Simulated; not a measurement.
# Zr2Se2Ge2, r2SCAN: a self-consistent calculation at fixed positions

Program: an electronic-structure code (development build), plane waves with its own PAW datasets. The cell is a known structure type with other elements put in, at an estimated volume. It was generated, and needn't be a real material.

## Input

Lengths are in Å, energies in eV and positions fractional. Keys for the starting density, mixing and convergence are left out.

```yaml
crystal:
  lattice:
    - [3.788701, 0.0, 0.0]
    - [0.0, 3.788701, 0.0]
    - [0.0, 0.0, 8.378817]
  atoms:
    - { symbol: Zr, position: [0.0, 0.5, 0.276] }
    - { symbol: Zr, position: [0.5, 0.0, 0.724] }
    - { symbol: Se, position: [0.0, 0.5, 0.622] }
    - { symbol: Se, position: [0.5, 0.0, 0.378] }
    - { symbol: Ge, position: [0.0, 0.0, 0.0] }
    - { symbol: Ge, position: [0.5, 0.5, 0.0] }
kpoints:
  mp_grid: { grid: [5, 5, 2], shift: [0.0, 0.0, 0.5] }
magnetization:
  spin_polarized: false
scf:
  occupations: { method: fermi_dirac }
  lower_state_search: "off"
hamiltonian:
  pseudopotentials: { kind: paw }
  xc: r2scan
basis:
  ecutwfc: 500
```

## Result

- Free energy: -27958.9622 eV per cell, -4659.8270 eV per atom (its zero depends on the PAW datasets)
- Energy extrapolated to zero smearing: -27958.9203 eV per cell
- Valence electrons: 84
- k-points at the start of the run: 6
- Spin: not polarised

Electrons near each atom are the smooth valence density's integral over a sphere (radii in Å: Zr 1.40, Se 1.40, Ge 1.40). The spheres may overlap, only waves up to 11 Å⁻¹ are summed, and the values aren't ionic charges.

| Atom | Electrons |
|---|---|
| Zr 1 | 9.89 |
| Zr 2 | 9.89 |
| Se 3 | 15.21 |
| Se 4 | 15.21 |
| Ge 5 | 13.05 |
| Ge 6 | 13.05 |

Long-wave Fourier components of the smooth valence density, as its integral over the cell times exp(-iG·r), in electrons:

| h k l | d, Å | Re | Im |
|---|---|---|---|
| 0 0 1 | 8.379 | 1.20 | 0.00 |
| 0 0 2 | 4.189 | 8.51 | 0.00 |
| 0 1 1 | 3.452 | 0.00 | -3.05 |
| 0 1 -1 | 3.452 | 0.00 | 3.05 |
| 1 0 1 | 3.452 | 0.00 | 3.05 |
| 1 0 -1 | 3.452 | 0.00 | -3.05 |
| 0 1 2 | 2.810 | 0.00 | 17.5 |
| 0 1 -2 | 2.810 | 0.00 | -17.5 |
| 1 0 2 | 2.810 | 0.00 | -17.5 |
| 1 0 -2 | 2.810 | 0.00 | 17.5 |
| 0 0 3 | 2.793 | 37.1 | 0.00 |
| 1 1 0 | 2.679 | -12.2 | 0.00 |
| 1 -1 0 | 2.679 | -12.2 | 0.00 |
| 1 1 1 | 2.552 | 33.1 | 0.00 |

This state isn't known to be the ground state.
